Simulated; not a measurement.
# Rb2O2Co, r2SCANh: a self-consistent calculation at fixed positions

Program: an electronic-structure code (development build), plane waves with its own PAW datasets. The cell is a known structure type with other elements put in, at an estimated volume. It was generated, and needn't be a real material.

## Input

Lengths are in Å, energies in eV and positions fractional. Keys for the starting density, mixing and convergence are left out.

```yaml
crystal:
  lattice:
    - [0.0, 4.130749, 0.0]
    - [4.130749, 0.0, 0.0]
    - [2.065374, 2.065374, -6.517381]
  atoms:
    - { symbol: Rb, position: [0.3451, 0.3451, 0.3098] }
    - { symbol: Rb, position: [0.6549, 0.6549, 0.6902] }
    - { symbol: O, position: [0.1273, 0.1273, 0.7454] }
    - { symbol: O, position: [0.8727, 0.8727, 0.2546] }
    - { symbol: Co, position: [0.0, 0.0, 0.0] }
kpoints:
  mp_grid: { grid: [3, 3, 2], shift: [0, 0, 0] }
magnetization:
  spin_polarized: false
scf:
  occupations: { method: fermi_dirac }
hamiltonian:
  pseudopotentials: { kind: paw }
  xc: r2scanh
basis:
  ecutwfc: 500
```

## Result

The hybrid ran on the mesh above. Its free energy and density were then corrected to a 5×5×3 mesh, by adding the change that an r2SCAN run showed between the two meshes.

- Free energy: -12822.4783 eV per cell, -2564.4957 eV per atom (its zero depends on the PAW datasets)
- Valence electrons: 47
- k-points at the start of the run: 8
- Spin: not polarised

Electrons near each atom are the smooth valence density's integral over a sphere (radii in Å: Rb 1.40, O 0.95, Co 1.39). The spheres may overlap, only waves up to 11 Å⁻¹ are summed, and the values aren't ionic charges.

| Atom | Electrons |
|---|---|
| Rb 1 | 7.47 |
| Rb 2 | 7.47 |
| O 3 | 5.70 |
| O 4 | 5.70 |
| Co 5 | 17.99 |

Long-wave Fourier components of the smooth valence density, as its integral over the cell times exp(-iG·r), in electrons:

| h k l | d, Å | Re | Im |
|---|---|---|---|
| 0 0 1 | 6.517 | 10.1 | 0.00 |
| 0 1 1 | 3.938 | 15.0 | 0.00 |
| 0 1 0 | 3.938 | 15.0 | 0.00 |
| 1 0 0 | 3.938 | 15.0 | 0.00 |
| 1 0 1 | 3.938 | 15.0 | 0.00 |
| 0 0 2 | 3.259 | -3.21 | 0.00 |
| 0 1 2 | 2.994 | 14.0 | 0.00 |
| 0 1 -1 | 2.994 | 14.0 | 0.00 |
| 1 0 2 | 2.994 | 14.0 | 0.00 |
| 1 0 -1 | 2.994 | 14.0 | 0.00 |
| 1 1 1 | 2.921 | 29.3 | 0.00 |
| 1 -1 0 | 2.921 | 29.1 | 0.00 |
| 1 1 0 | 2.665 | 8.76 | 0.00 |
| 1 1 2 | 2.665 | 8.76 | 0.00 |

This state isn't known to be the ground state.
